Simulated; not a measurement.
# PdGa4H4Sr2, PBE: a self-consistent calculation at fixed positions

Program: an electronic-structure code (development build), plane waves with its own PAW datasets. The cell is a stack of two films. It was generated, and needn't be a real material.

## Input

Lengths are in Å, energies in eV and positions fractional. Keys for the starting density, mixing and convergence are left out.

```yaml
crystal:
  lattice:
    - [3.609719, 0.046146, 0.031921]
    - [1.844821, 3.124405, 0.019057]
    - [0.146059, 0.016361, 16.632675]
  atoms:
    - { symbol: Pd, position: [0.321871, 0.844204, 0.043933] }
    - { symbol: Ga, position: [0.226379, 0.748531, 0.43463] }
    - { symbol: Ga, position: [0.299482, 0.800084, 0.882223] }
    - { symbol: Ga, position: [0.640084, 0.145928, 0.484156] }
    - { symbol: Ga, position: [0.625616, 0.182103, 0.930548] }
    - { symbol: H, position: [0.250733, 0.861836, 0.289792] }
    - { symbol: H, position: [0.214838, 0.867558, 0.71965] }
    - { symbol: H, position: [0.616697, 0.116569, 0.174861] }
    - { symbol: H, position: [0.613385, 0.098009, 0.626476] }
    - { symbol: Sr, position: [0.848062, 0.598232, 0.248846] }
    - { symbol: Sr, position: [0.974612, 0.427145, 0.684179] }
kpoints:
  mp_grid: { grid: [6, 6, 1], shift: [0.5, 0.5, 0.5] }
magnetization:
  spin_polarized: false
scf:
  occupations: { method: fermi_dirac }
  lower_state_search: "off"
hamiltonian:
  pseudopotentials: { kind: paw }
  xc: pbe
basis:
  ecutwfc: 420
```

## Result

- Free energy: -29251.7283 eV per cell, -2659.2480 eV per atom (its zero depends on the PAW datasets)
- Energy extrapolated to zero smearing: -29251.6668 eV per cell
- Valence electrons: 94
- k-points at the start of the run: 18
- Spin: not polarised

Electrons near each atom are the smooth valence density's integral over a sphere (radii in Å: Pd 1.40, Ga 1.40, H 0.66, Sr 1.40). The spheres may overlap, only waves up to 11 Å⁻¹ are summed, and the values aren't ionic charges.

| Atom | Electrons |
|---|---|
| Pd 1 | 16.98 |
| Ga 2 | 12.66 |
| Ga 3 | 12.50 |
| Ga 4 | 12.63 |
| Ga 5 | 12.54 |
| H 6 | 0.72 |
| H 7 | 0.73 |
| H 8 | 0.65 |
| H 9 | 0.68 |
| Sr 10 | 8.23 |
| Sr 11 | 8.24 |

Long-wave Fourier components of the smooth valence density, as its integral over the cell times exp(-iG·r), in electrons:

| h k l | d, Å | Re | Im |
|---|---|---|---|
| 0 0 1 | 16.631 | 9.15 | 1.85 |
| 0 0 2 | 8.315 | 26.7 | 15.8 |
| 0 0 3 | 5.544 | -0.10 | 0.25 |
| 0 0 4 | 4.158 | 9.02 | 21.6 |
| 0 0 5 | 3.326 | -20.0 | -30.4 |
| 1 1 0 | 3.154 | 20.8 | -0.43 |
| 1 1 1 | 3.108 | 4.84 | -13.3 |
| 0 1 0 | 3.101 | 12.9 | 13.1 |
| 1 1 -1 | 3.090 | 5.51 | -17.2 |
| 1 0 0 | 3.085 | -12.4 | -10.8 |
| 0 1 1 | 3.049 | 15.3 | 8.91 |
| 0 1 -1 | 3.047 | -0.03 | 6.63 |
| 1 0 1 | 3.041 | -9.46 | -10.9 |
| 1 0 -1 | 3.025 | -10.6 | -8.06 |

This state isn't known to be the ground state.
